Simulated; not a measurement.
# Re2O4, LDA +U: a self-consistent calculation at fixed positions

Program: an electronic-structure code (development build), plane waves with its own PAW datasets. The cell is a known structure type with other elements put in, at an estimated volume. It was generated, and needn't be a real material.

## Input

Lengths are in Å, energies in eV and positions fractional. Keys for the starting density, mixing and convergence are left out.

```yaml
crystal:
  lattice:
    - [4.65159862, 0.0, 0.0]
    - [0.0, 4.65159862, 0.0]
    - [0.0, 0.0, 3.05773615]
  symmetry: { detect: false, time_reversal: true }
  atoms:
    - { symbol: Re, position: [0.0, 0.0, 0.0], spin: 3.0 }
    - { symbol: Re, position: [0.5, 0.5, 0.5], spin: 3.0 }
    - { symbol: O, position: [0.304, 0.304, 0.0] }
    - { symbol: O, position: [0.696, 0.696, 0.0] }
    - { symbol: O, position: [0.804, 0.196, 0.5] }
    - { symbol: O, position: [0.196, 0.804, 0.5] }
kpoints:
  mp_grid: { grid: [4, 4, 6], shift: [0.5, 0.5, 0.5] }
magnetization:
  spin_polarized: true
scf:
  occupations: { method: fermi_dirac }
hamiltonian:
  pseudopotentials: { kind: paw }
  xc: lda
  hubbard:
    projectors: all-electron-ortho-atomic
    sites: [{ species: Re, l: d, u_eff: 2.2 }]
basis:
  ecutwfc: 420
```

## Result

- Free energy: -23429.7397 eV per cell, -3904.9566 eV per atom (its zero depends on the PAW datasets)
- Energy extrapolated to zero smearing: -23429.7150 eV per cell
- Valence electrons: 54
- k-points at the start of the run: 48
- Spin: collinear
- Total spin moment of the cell: about 0.0 μB

Electrons near each atom are the smooth valence density's integral over a sphere (radii in Å: Re 1.40, O 0.95). The spheres may overlap, only waves up to 11 Å⁻¹ are summed, and the values aren't ionic charges. The spin moments are the program's own, from other spheres that don't overlap.

| Atom | Electrons | Spin moment, μB |
|---|---|---|
| Re 1 | 14.21 | 1.14 |
| Re 2 | 14.21 | -1.14 |
| O 3 | 5.80 | -0.06 |
| O 4 | 5.80 | -0.06 |
| O 5 | 5.80 | 0.06 |
| O 6 | 5.80 | 0.06 |

Long-wave Fourier components of the smooth valence density, as its integral over the cell times exp(-iG·r), in electrons:

| h k l | d, Å | Re | Im |
|---|---|---|---|
| 1 1 0 | 3.289 | 19.7 | 0.00 |
| 1 -1 0 | 3.289 | 19.7 | 0.00 |
| 0 1 1 | 2.555 | 8.29 | 0.00 |
| 0 1 -1 | 2.555 | 8.29 | 0.00 |
| 1 0 1 | 2.555 | 8.29 | 0.00 |
| 1 0 -1 | 2.555 | 8.29 | 0.00 |
| 0 2 0 | 2.326 | 0.74 | 0.00 |
| 2 0 0 | 2.326 | 0.74 | 0.00 |
| 1 1 1 | 2.240 | -12.3 | 0.00 |
| 1 1 -1 | 2.240 | -12.3 | 0.00 |
| 1 -1 1 | 2.240 | 12.3 | 0.00 |
| 1 -1 -1 | 2.240 | 12.3 | 0.00 |
| 1 2 0 | 2.080 | 7.52 | 0.00 |
| 1 -2 0 | 2.080 | -7.52 | 0.00 |

This state isn't known to be the ground state.
